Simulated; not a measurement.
# Rh4Pr2, r2SCAN +U: a self-consistent calculation at fixed positions

Program: an electronic-structure code (development build), plane waves with its own PAW datasets. The cell is strained, with displaced atoms. It was generated, and needn't be a real material.

## Input

Lengths are in Å, energies in eV and positions fractional. Keys for the starting density, mixing and convergence are left out.

```yaml
crystal:
  lattice:
    - [0.066662, 3.830632, 3.821607]
    - [3.846132, 0.016445, 3.871824]
    - [3.831568, 3.866285, 0.031009]
  atoms:
    - { symbol: Rh, position: [0.626021, 0.639012, 0.622734], spin: 1.0 }
    - { symbol: Rh, position: [0.134001, 0.633532, 0.613976], spin: 1.0 }
    - { symbol: Rh, position: [0.62263, 0.633325, 0.115393], spin: 1.0 }
    - { symbol: Rh, position: [0.636515, 0.122302, 0.624434], spin: 1.0 }
    - { symbol: Pr, position: [0.994157, 0.988328, 0.011312], spin: 2.0 }
    - { symbol: Pr, position: [0.251347, 0.253063, 0.238369], spin: 2.0 }
kpoints:
  mp_grid: { grid: [4, 4, 4], shift: [0.0, 0.0, 0.0] }
magnetization:
  spin_polarized: true
scf:
  occupations: { method: fermi_dirac }
hamiltonian:
  pseudopotentials: { kind: paw }
  xc: r2scan
  hubbard:
    projectors: all-electron-ortho-atomic
    sites: [{ species: Pr, l: f, u_eff: 5.22 }]
basis:
  ecutwfc: 500
```

## Result

- Free energy: -39561.6626 eV per cell, -6593.6104 eV per atom (its zero depends on the PAW datasets)
- Energy extrapolated to zero smearing: -39561.5927 eV per cell
- Valence electrons: 94
- k-points at the start of the run: 36
- Spin: collinear
- Total spin moment of the cell: about 4.0 μB

Electrons near each atom are the smooth valence density's integral over a sphere (radii in Å: Rh 1.40, Pr 1.40). The spheres may overlap, only waves up to 11 Å⁻¹ are summed, and the values aren't ionic charges. The spin moments are the program's own, from other spheres that don't overlap.

| Atom | Electrons | Spin moment, μB |
|---|---|---|
| Rh 1 | 16.37 | -0.09 |
| Rh 2 | 16.37 | -0.09 |
| Rh 3 | 16.38 | -0.09 |
| Rh 4 | 16.36 | -0.09 |
| Pr 5 | 10.49 | 2.04 |
| Pr 6 | 10.48 | 2.05 |

Long-wave Fourier components of the smooth valence density, as its integral over the cell times exp(-iG·r), in electrons:

| h k l | d, Å | Re | Im |
|---|---|---|---|
| 1 1 1 | 4.461 | -11.2 | -10.6 |
| 0 1 0 | 4.436 | -8.93 | 13.4 |
| 0 0 1 | 4.413 | -10.5 | 9.99 |
| 1 0 0 | 4.358 | -10.8 | 11.2 |
| 1 0 1 | 3.840 | -1.88 | -0.76 |
| 1 1 0 | 3.830 | 0.39 | 0.99 |
| 0 1 1 | 3.805 | -1.08 | -0.35 |
| 1 2 1 | 2.729 | 9.56 | 1.45 |
| 1 1 2 | 2.721 | 9.45 | 0.04 |
| 0 1 -1 | 2.719 | 9.30 | -0.98 |
| 2 1 1 | 2.705 | 9.32 | 1.49 |
| 1 -1 0 | 2.684 | 9.19 | 2.22 |
| 1 0 -1 | 2.671 | 9.14 | 0.85 |
| 2 1 2 | 2.323 | 16.3 | -14.5 |

This state isn't known to be the ground state. An open f shell has many self-consistent states, and a run often ends in a higher one.
